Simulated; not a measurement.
# Mn2K2P2Sr2F2Cl2, a composed functional: a self-consistent calculation at fixed positions

Program: an electronic-structure code (development build), plane waves with its own PAW datasets. The cell is a stack of two films. It was generated, and needn't be a real material.

## Input

Lengths are in Å, energies in eV and positions fractional. Keys for the starting density, mixing and convergence are left out.

```yaml
crystal:
  lattice:
    - [4.215272, -0.010146, -0.00974]
    - [-0.010146, 4.207822, 0.008946]
    - [-0.035493, 0.032598, 15.365431]
  atoms:
    - { symbol: Mn, position: [0.475984, 0.396557, 0.472932] }
    - { symbol: Mn, position: [0.935715, 0.920653, 0.468675] }
    - { symbol: K, position: [0.971763, 0.445127, 0.268467] }
    - { symbol: K, position: [0.520342, 0.913026, 0.133681] }
    - { symbol: P, position: [0.945186, 0.398311, 0.060235] }
    - { symbol: P, position: [0.472451, 0.896529, 0.381462] }
    - { symbol: Sr, position: [0.516275, 0.314925, 0.832368] }
    - { symbol: Sr, position: [0.051114, 0.740091, 0.654632] }
    - { symbol: F, position: [0.973497, 0.257594, 0.75205] }
    - { symbol: F, position: [0.521773, 0.728727, 0.734765] }
    - { symbol: Cl, position: [0.515482, 0.235095, 0.583757] }
    - { symbol: Cl, position: [0.046761, 0.736987, 0.888923] }
kpoints:
  mp_grid: { grid: [4, 4, 2], shift: [0.5, 0.5, 0.0] }
magnetization:
  spin_polarized: false
scf:
  occupations: { method: fermi_dirac }
  lower_state_search: "off"
hamiltonian:
  pseudopotentials: { kind: paw }
  xc: { exchange: r2scan, correlation: pbe }
basis:
  ecutwfc: 500
```

## Result

- Free energy: -23312.5582 eV per cell, -1942.7132 eV per atom (its zero depends on the PAW datasets)
- Energy extrapolated to zero smearing: -23312.3105 eV per cell
- Valence electrons: 106
- k-points at the start of the run: 16
- Spin: not polarised

Electrons near each atom are the smooth valence density's integral over a sphere (radii in Å: Mn 1.40, K 1.40, P 1.39, Sr 1.40, F 0.96, Cl 1.28). The spheres may overlap, only waves up to 11 Å⁻¹ are summed, and the values aren't ionic charges.

| Atom | Electrons |
|---|---|
| Mn 1 | 15.06 |
| Mn 2 | 14.18 |
| K 3 | 7.86 |
| K 4 | 7.89 |
| P 5 | 4.08 |
| P 6 | 4.52 |
| Sr 7 | 8.05 |
| Sr 8 | 8.05 |
| F 9 | 6.78 |
| F 10 | 6.79 |
| Cl 11 | 6.77 |
| Cl 12 | 6.29 |

Long-wave Fourier components of the smooth valence density, as its integral over the cell times exp(-iG·r), in electrons:

| h k l | d, Å | Re | Im |
|---|---|---|---|
| 0 0 1 | 15.365 | -25.1 | 12.4 |
| 0 0 2 | 7.683 | 4.57 | 4.44 |
| 0 0 3 | 5.122 | -23.1 | -18.5 |
| 1 0 0 | 4.215 | -1.26 | 5.01 |
| 0 1 0 | 4.208 | -3.74 | 0.23 |
| 1 0 -1 | 4.070 | 0.55 | -0.78 |
| 0 1 1 | 4.063 | -2.23 | -1.00 |
| 1 0 1 | 4.060 | 4.96 | -1.91 |
| 0 1 -1 | 4.054 | -2.01 | 4.76 |
| 0 0 4 | 3.841 | 12.2 | 10.4 |
| 1 0 -2 | 3.703 | -5.01 | -2.06 |
| 0 1 2 | 3.697 | 10.7 | -5.70 |
| 1 0 2 | 3.688 | -5.01 | 3.31 |
| 0 1 -2 | 3.684 | 2.75 | 2.53 |

This state isn't known to be the ground state.
